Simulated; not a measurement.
# Hg2O2Sn2, r2SCAN: a self-consistent calculation at fixed positions

Program: an electronic-structure code (development build), plane waves with its own PAW datasets. The cell is a known structure type with other elements put in, then strained and with its atoms displaced. It was generated, and needn't be a real material.

## Input

Lengths are in Å, energies in eV and positions fractional. Keys for the starting density, mixing and convergence are left out.

```yaml
crystal:
  lattice:
    - [4.290311, -0.001905, 0.005027]
    - [-2.146806, 3.653785, -0.053699]
    - [0.010051, -0.11817, 8.690066]
  atoms:
    - { symbol: Hg, position: [0.292105, 0.639422, 0.183016] }
    - { symbol: Hg, position: [0.663318, 0.359506, 0.74832] }
    - { symbol: O, position: [0.13289, 0.084977, 0.993904] }
    - { symbol: O, position: [0.962989, 0.984178, 0.473542] }
    - { symbol: Sn, position: [0.372617, 0.67518, 0.754962] }
    - { symbol: Sn, position: [0.695575, 0.33323, 0.239942] }
kpoints:
  mp_grid: { grid: [5, 5, 2], shift: [0.0, 0.5, 0.5] }
magnetization:
  spin_polarized: false
scf:
  occupations: { method: fermi_dirac }
  lower_state_search: "off"
hamiltonian:
  pseudopotentials: { kind: paw }
  xc: r2scan
basis:
  ecutwfc: 500
```

## Result

- Free energy: -40858.4286 eV per cell, -6809.7381 eV per atom (its zero depends on the PAW datasets)
- Energy extrapolated to zero smearing: -40858.3935 eV per cell
- Valence electrons: 80
- k-points at the start of the run: 25
- Spin: not polarised

Electrons near each atom are the smooth valence density's integral over a sphere (radii in Å: Hg 1.40, O 0.95, Sn 1.40). The spheres may overlap, only waves up to 11 Å⁻¹ are summed, and the values aren't ionic charges.

| Atom | Electrons |
|---|---|
| Hg 1 | 18.91 |
| Hg 2 | 18.98 |
| O 3 | 5.36 |
| O 4 | 5.30 |
| Sn 5 | 12.50 |
| Sn 6 | 12.38 |

Long-wave Fourier components of the smooth valence density, as its integral over the cell times exp(-iG·r), in electrons:

| h k l | d, Å | Re | Im |
|---|---|---|---|
| 0 0 1 | 8.688 | 8.68 | 0.90 |
| 0 0 2 | 4.344 | -36.3 | -10.5 |
| 1 -1 0 | 3.701 | -12.4 | -0.91 |
| 1 0 0 | 3.698 | -12.6 | -2.06 |
| 0 1 0 | 3.652 | -17.8 | -1.84 |
| 1 -1 1 | 3.424 | 4.49 | 7.43 |
| 1 0 -1 | 3.417 | 5.64 | -2.11 |
| 0 1 -1 | 3.400 | -9.27 | 2.13 |
| 1 0 1 | 3.388 | -11.9 | -17.5 |
| 1 -1 -1 | 3.385 | -11.9 | -2.51 |
| 0 1 1 | 3.334 | 0.34 | 0.24 |
| 0 0 3 | 2.896 | -13.0 | -10.1 |
| 1 -1 2 | 2.839 | 29.8 | 9.89 |
| 0 1 -2 | 2.834 | 22.4 | -6.75 |

This state isn't known to be the ground state.
